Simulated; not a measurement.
# CNBrH3, ωPBEh: a self-consistent calculation at fixed positions

Program: an electronic-structure code (development build), plane waves with its own PAW datasets. The system is an isolated atom, molecule or cluster in a periodic box.

## Input

Lengths are in Å, energies in eV and positions fractional. Keys for the starting density, mixing and convergence are left out.

```yaml
crystal:
  lattice:
    - [11.229545, 0.0, 0.0]
    - [0.0, 10.970917, 0.0]
    - [0.0, 0.0, 11.767757]
  atoms:
    - { symbol: C, position: [0.493184729, 0.538421625, 0.505081825], spin: 1.0 }
    - { symbol: "N", position: [0.518899263, 0.427837725, 0.453328788] }
    - { symbol: Br, position: [0.395573435, 0.523795985, 0.624791375] }
    - { symbol: H, position: [0.573567611, 0.59053136, 0.521685249] }
    - { symbol: H, position: [0.604426565, 0.436058531, 0.419287475] }
    - { symbol: H, position: [0.468798225, 0.40946864, 0.375208625] }
kpoints:
  mp_grid: { grid: [1, 1, 1], shift: [0, 0, 0] }
magnetization:
  spin_polarized: true
scf:
  occupations: { method: fermi_dirac }
hamiltonian:
  pseudopotentials: { kind: paw }
  xc: wpbeh
basis:
  ecutwfc: 420
```

## Result

- Free energy: -3466.0822 eV per cell, -577.6804 eV per atom (its zero depends on the PAW datasets)
- Valence electrons: 19
- k-points at the start of the run: 1
- Spin: collinear
- Total spin moment of the cell: about 1.0 μB

Electrons near each atom are the smooth valence density's integral over a sphere (radii in Å: C 1.06, N 1.02, Br 1.40, H 0.66). The spheres may overlap, only waves up to 11 Å⁻¹ are summed, and the values aren't ionic charges. The spin moments are the program's own, from other spheres that don't overlap.

| Atom | Electrons | Spin moment, μB |
|---|---|---|
| C 1 | 4.48 | 0.16 |
| N 2 | 5.46 | 0.03 |
| Br 3 | 6.36 | 0.04 |
| H 4 | 0.89 | 0.00 |
| H 5 | 0.92 | 0.00 |
| H 6 | 0.83 | 0.02 |

Long-wave Fourier components of the smooth valence density, as its integral over the cell times exp(-iG·r), in electrons:

| h k l | d, Å | Re | Im |
|---|---|---|---|
| 0 0 1 | 11.768 | -15.7 | 2.53 |
| 1 0 0 | 11.229 | -16.5 | -2.89 |
| 0 1 0 | 10.971 | -17.0 | -0.60 |
| 1 0 1 | 8.124 | 16.7 | 0.17 |
| 1 0 -1 | 8.124 | 10.9 | 3.11 |
| 0 1 1 | 8.024 | 12.2 | -1.79 |
| 0 1 -1 | 8.024 | 15.8 | 3.12 |
| 1 1 0 | 7.848 | 15.5 | 3.50 |
| 1 -1 0 | 7.848 | 13.9 | 1.94 |
| 1 1 1 | 6.529 | -14.0 | -0.63 |
| 1 1 -1 | 6.529 | -11.7 | -4.08 |
| 1 -1 1 | 6.529 | -15.9 | 0.43 |
| 1 -1 -1 | 6.529 | -7.49 | -2.03 |
| 0 0 2 | 5.884 | 8.60 | -2.06 |

This state isn't known to be the ground state.
